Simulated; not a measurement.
# GeLiAl, BLYP: a self-consistent calculation at fixed positions

Program: an electronic-structure code (development build), plane waves with its own PAW datasets. The cell is a known structure type with other elements put in, at an estimated volume, with no exact symmetry. It was generated, and needn't be a real material.

## Input

Lengths are in Å, energies in eV and positions fractional. Keys for the starting density, mixing and convergence are left out.

```yaml
crystal:
  lattice:
    - [-0.04428578, 2.92968726, 2.92186509]
    - [2.9866511, -0.07186044, 2.94943974]
    - [2.93927952, 2.90989033, -0.02448885]
  atoms:
    - { symbol: Ge, position: [0.516548, 0.515457, 0.510214] }
    - { symbol: Li, position: [0.858187, 0.745309, 0.693682] }
    - { symbol: Al, position: [0.289103, 0.151587, 0.269005] }
kpoints:
  mp_grid: { grid: [5, 5, 5], shift: [0.0, 0.0, 0.0] }
magnetization:
  spin_polarized: false
scf:
  occupations: { method: fermi_dirac }
  lower_state_search: "off"
hamiltonian:
  pseudopotentials: { kind: paw }
  xc: blyp
basis:
  ecutwfc: 420
```

## Result

- Free energy: -5050.8926 eV per cell, -1683.6309 eV per atom (its zero depends on the PAW datasets)
- Energy extrapolated to zero smearing: -5050.8832 eV per cell
- Valence electrons: 20
- k-points at the start of the run: 63
- Spin: not polarised

Electrons near each atom are the smooth valence density's integral over a sphere (radii in Å: Ge 1.40, Li 1.40, Al 1.40). The spheres may overlap, only waves up to 11 Å⁻¹ are summed, and the values aren't ionic charges.

| Atom | Electrons |
|---|---|
| Ge 1 | 13.35 |
| Li 2 | 3.04 |
| Al 3 | 2.20 |

Long-wave Fourier components of the smooth valence density, as the integral over the cell of the density times exp(-iG·r), in electrons:

| h k l | d, Å | Re | Im |
|---|---|---|---|
| 0 1 0 | 3.477 | -10.1 | 2.37 |
| 1 0 0 | 3.434 | -9.39 | 1.83 |
| 0 0 1 | 3.405 | -11.3 | 1.76 |
| 1 1 1 | 3.367 | -10.8 | 1.57 |
| 0 1 1 | 2.984 | 7.46 | -2.53 |
| 1 0 1 | 2.954 | 7.36 | -0.85 |
| 1 1 0 | 2.948 | 7.59 | -0.97 |
| 1 -1 0 | 2.133 | 8.68 | -0.97 |
| 0 1 -1 | 2.105 | 8.86 | -0.82 |
| 1 2 1 | 2.098 | 8.42 | -3.13 |
| 1 0 -1 | 2.096 | 8.22 | -1.59 |
| 2 1 1 | 2.068 | 7.72 | -3.91 |
| 1 1 2 | 2.068 | 8.56 | -2.33 |
| 0 2 1 | 1.815 | -5.70 | 0.35 |

This state isn't known to be the ground state.
